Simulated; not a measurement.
# Hg6, r2SCAN: a self-consistent calculation at fixed positions

Program: an electronic-structure code (development build), plane waves with its own PAW datasets. The cell is strained, with displaced atoms. It was generated, and needn't be a real material.

## Input

Lengths are in Å, energies in eV and positions fractional. Keys for the starting density, mixing and convergence are left out.

```yaml
crystal:
  lattice:
    - [4.640557, 0.068039, 0.023421]
    - [-2.261355, 3.928024, 0.044373]
    - [0.039929, 0.110406, 7.493742]
  atoms:
    - { symbol: Hg, position: [0.939633, 0.016989, 0.268363] }
    - { symbol: Hg, position: [0.047515, 0.132023, 0.776378] }
    - { symbol: Hg, position: [0.524478, 0.219898, 0.986535] }
    - { symbol: Hg, position: [0.375858, 0.733623, 0.273735] }
    - { symbol: Hg, position: [0.42389, 0.723881, 0.735123] }
    - { symbol: Hg, position: [0.681612, 0.33816, 0.528661] }
kpoints:
  mp_grid: { grid: [5, 5, 3], shift: [0.5, 0.0, 0.0] }
magnetization:
  spin_polarized: false
scf:
  occupations: { method: fermi_dirac }
  lower_state_search: "off"
hamiltonian:
  pseudopotentials: { kind: paw }
  xc: r2scan
basis:
  ecutwfc: 500
```

## Result

- Free energy: -82963.4593 eV per cell, -13827.2432 eV per atom (its zero depends on the PAW datasets)
- Energy extrapolated to zero smearing: -82963.4243 eV per cell
- Valence electrons: 120
- k-points at the start of the run: 38
- Spin: not polarised

Electrons near each atom are the smooth valence density's integral over a sphere (radii in Å: Hg 1.40). The spheres may overlap, only waves up to 11 Å⁻¹ are summed, and the values aren't ionic charges.

| Atom | Electrons |
|---|---|
| Hg 1 | 18.86 |
| Hg 2 | 18.92 |
| Hg 3 | 18.69 |
| Hg 4 | 18.88 |
| Hg 5 | 18.89 |
| Hg 6 | 18.62 |

Long-wave Fourier components of the smooth valence density, as its integral over the cell times exp(-iG·r), in electrons:

| h k l | d, Å | Re | Im |
|---|---|---|---|
| 0 0 1 | 7.491 | -3.30 | 4.82 |
| 1 0 0 | 4.055 | -17.1 | -0.34 |
| 0 1 0 | 3.959 | 16.0 | -10.5 |
| 1 -1 0 | 3.953 | -1.19 | 13.9 |
| 0 0 2 | 3.746 | -28.2 | 6.98 |
| 1 0 1 | 3.601 | -1.28 | -14.3 |
| 0 1 1 | 3.543 | 22.5 | -13.4 |
| 1 0 -1 | 3.532 | -8.18 | -5.19 |
| 1 -1 -1 | 3.504 | 4.98 | -6.29 |
| 1 -1 1 | 3.487 | 5.45 | -1.92 |
| 0 1 -1 | 3.460 | -1.73 | -0.38 |
| 1 0 2 | 2.784 | -14.0 | 29.3 |
| 0 1 2 | 2.761 | -19.0 | -25.8 |
| 1 -1 -2 | 2.727 | -13.4 | -55.3 |

This state isn't known to be the ground state.
